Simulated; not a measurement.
# SnNiCu2, r2SCANh: a self-consistent calculation at fixed positions

Program: an electronic-structure code (development build), plane waves with its own PAW datasets. The cell is strained, with displaced atoms. It was generated, and needn't be a real material.

## Input

Lengths are in Å, energies in eV and positions fractional. Keys for the starting density, mixing and convergence are left out.

```yaml
crystal:
  lattice:
    - [0.012854, 2.998826, 2.985636]
    - [2.996204, 0.008606, 2.989884]
    - [2.9921, 2.998972, 0.012709]
  atoms:
    - { symbol: Sn, position: [0.941799, 0.963739, 0.117101] }
    - { symbol: Ni, position: [0.628334, 0.508912, 0.467503], spin: -2.0 }
    - { symbol: Cu, position: [0.220373, 0.24984, 0.30377], spin: -1.0 }
    - { symbol: Cu, position: [0.783653, 0.739293, 0.733126], spin: 1.0 }
kpoints:
  mp_grid: { grid: [5, 5, 5], shift: [0, 0, 0] }
magnetization:
  spin_polarized: true
scf:
  occupations: { method: fermi_dirac, width: 0.042 }
hamiltonian:
  pseudopotentials: { kind: paw }
  xc: r2scanh
basis:
  ecutwfc: 500
```

## Result

- Free energy: -25140.8108 eV per cell, -6285.2027 eV per atom (its zero depends on the PAW datasets)
- Energy extrapolated to zero smearing: -25140.8092 eV per cell
- Valence electrons: 70
- k-points at the start of the run: 63
- Spin: collinear
- Total spin moment of the cell: about 0.0 μB

Electrons near each atom are the smooth valence density's integral over a sphere (radii in Å: Sn 1.40, Ni 1.38, Cu 1.40). The spheres may overlap, only waves up to 11 Å⁻¹ are summed, and the values aren't ionic charges. The spin moments are the program's own, from other spheres that don't overlap.

| Atom | Electrons | Spin moment, μB |
|---|---|---|
| Sn 1 | 12.83 | 0.00 |
| Ni 2 | 18.24 | -0.01 |
| Cu 3 | 19.19 | 0.00 |
| Cu 4 | 19.17 | 0.00 |

Long-wave Fourier components of the smooth valence density, as the integral over the cell of the density times exp(-iG·r), in electrons:

| h k l | d, Å | Re | Im |
|---|---|---|---|
| 1 1 1 | 3.463 | -0.73 | 7.50 |
| 0 1 0 | 3.450 | -6.70 | 2.86 |
| 0 0 1 | 3.444 | -14.3 | -8.32 |
| 1 0 0 | 3.443 | 4.57 | 13.7 |
| 1 0 1 | 2.995 | -10.1 | -7.02 |
| 0 1 1 | 2.988 | -7.51 | 0.36 |
| 1 1 0 | 2.981 | -13.2 | -6.51 |
| 1 1 2 | 2.118 | 35.9 | -13.9 |
| 1 2 1 | 2.116 | 37.5 | -8.18 |
| 2 1 1 | 2.116 | 30.0 | -12.2 |
| 1 -1 0 | 2.112 | 36.7 | -7.82 |
| 0 1 -1 | 2.110 | 36.8 | 5.16 |
| 1 0 -1 | 2.104 | 29.8 | -2.16 |
| 2 1 2 | 1.808 | -0.63 | 7.35 |

This state isn't known to be the ground state.
